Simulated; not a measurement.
# Er4Ta3O9, PBE: a self-consistent calculation at fixed positions

Program: an electronic-structure code (development build), plane waves with its own PAW datasets. The cell is disordered. It was generated, and needn't be a real material.

## Input

Lengths are in Å, energies in eV and positions fractional. Keys for the starting density, mixing and convergence are left out.

```yaml
crystal:
  lattice:
    - [6.675322, -0.598391, -0.148069]
    - [0.860124, 6.256162, -0.561817]
    - [-0.324406, -0.972542, 5.413725]
  atoms:
    - { symbol: Er, position: [0.476198, 0.44029, 0.940357] }
    - { symbol: Ta, position: [0.848112, 0.230877, 0.156535] }
    - { symbol: Er, position: [0.517073, 0.919984, 0.940079] }
    - { symbol: Ta, position: [0.63074, 0.597278, 0.469721] }
    - { symbol: Er, position: [0.167512, 0.656157, 0.338884] }
    - { symbol: Er, position: [0.442723, 0.056808, 0.472428] }
    - { symbol: Ta, position: [0.088028, 0.342706, 0.63705] }
    - { symbol: O, position: [0.761438, 0.068357, 0.744265] }
    - { symbol: O, position: [0.993842, 0.99939, 0.445697] }
    - { symbol: O, position: [0.042046, 0.664481, 0.929675] }
    - { symbol: O, position: [0.175448, 0.816952, 0.809318] }
    - { symbol: O, position: [0.815464, 0.71522, 0.836401] }
    - { symbol: O, position: [0.860777, 0.752839, 0.144909] }
    - { symbol: O, position: [0.78417, 0.45101, 0.765407] }
    - { symbol: O, position: [0.328297, 0.303913, 0.240477] }
    - { symbol: O, position: [0.771788, 0.896962, 0.413056] }
kpoints:
  mp_grid: { grid: [3, 3, 4], shift: [0.0, 0.5, 0.5] }
magnetization:
  spin_polarized: false
scf:
  occupations: { method: fermi_dirac }
  lower_state_search: "off"
hamiltonian:
  pseudopotentials: { kind: paw }
  xc: pbe
basis:
  ecutwfc: 420
```

## Result

- Free energy: -83225.2640 eV per cell, -5201.5790 eV per atom (its zero depends on the PAW datasets)
- Energy extrapolated to zero smearing: -83224.2867 eV per cell
- Valence electrons: 181
- k-points at the start of the run: 18
- Spin: not polarised

Electrons near each atom are the smooth valence density's integral over a sphere (radii in Å: Er 1.40, Ta 1.40, O 0.95). The spheres may overlap, only waves up to 11 Å⁻¹ are summed, and the values aren't ionic charges.

| Atom | Electrons |
|---|---|
| Er 1 | 20.29 |
| Ta 2 | 10.90 |
| Er 3 | 20.27 |
| Ta 4 | 11.13 |
| Er 5 | 20.17 |
| Er 6 | 20.27 |
| Ta 7 | 11.06 |
| O 8 | 5.54 |
| O 9 | 5.57 |
| O 10 | 5.64 |
| O 11 | 5.48 |
| O 12 | 5.65 |
| O 13 | 5.60 |
| O 14 | 5.61 |
| O 15 | 5.54 |
| O 16 | 5.59 |

Long-wave Fourier components of the smooth valence density, as its integral over the cell times exp(-iG·r), in electrons:

| h k l | d, Å | Re | Im |
|---|---|---|---|
| 1 0 0 | 6.686 | -20.8 | 1.09 |
| 0 1 0 | 6.103 | -0.80 | 13.0 |
| 0 0 1 | 5.299 | -0.68 | 0.40 |
| 0 1 -1 | 4.665 | -15.9 | 3.68 |
| 1 1 0 | 4.583 | -12.9 | 18.0 |
| 1 -1 0 | 4.435 | -15.5 | -1.20 |
| 1 0 -1 | 4.265 | -3.29 | 20.8 |
| 1 0 1 | 4.049 | -24.5 | 2.10 |
| 1 1 -1 | 3.962 | -3.13 | 12.1 |
| 1 -1 1 | 3.702 | 5.78 | 7.22 |
| 0 1 1 | 3.558 | -8.36 | 3.46 |
| 2 0 0 | 3.343 | 20.2 | 0.91 |
| 1 -1 -1 | 3.163 | 4.70 | -0.53 |
| 1 1 1 | 3.120 | 24.7 | -1.53 |

This state isn't known to be the ground state.
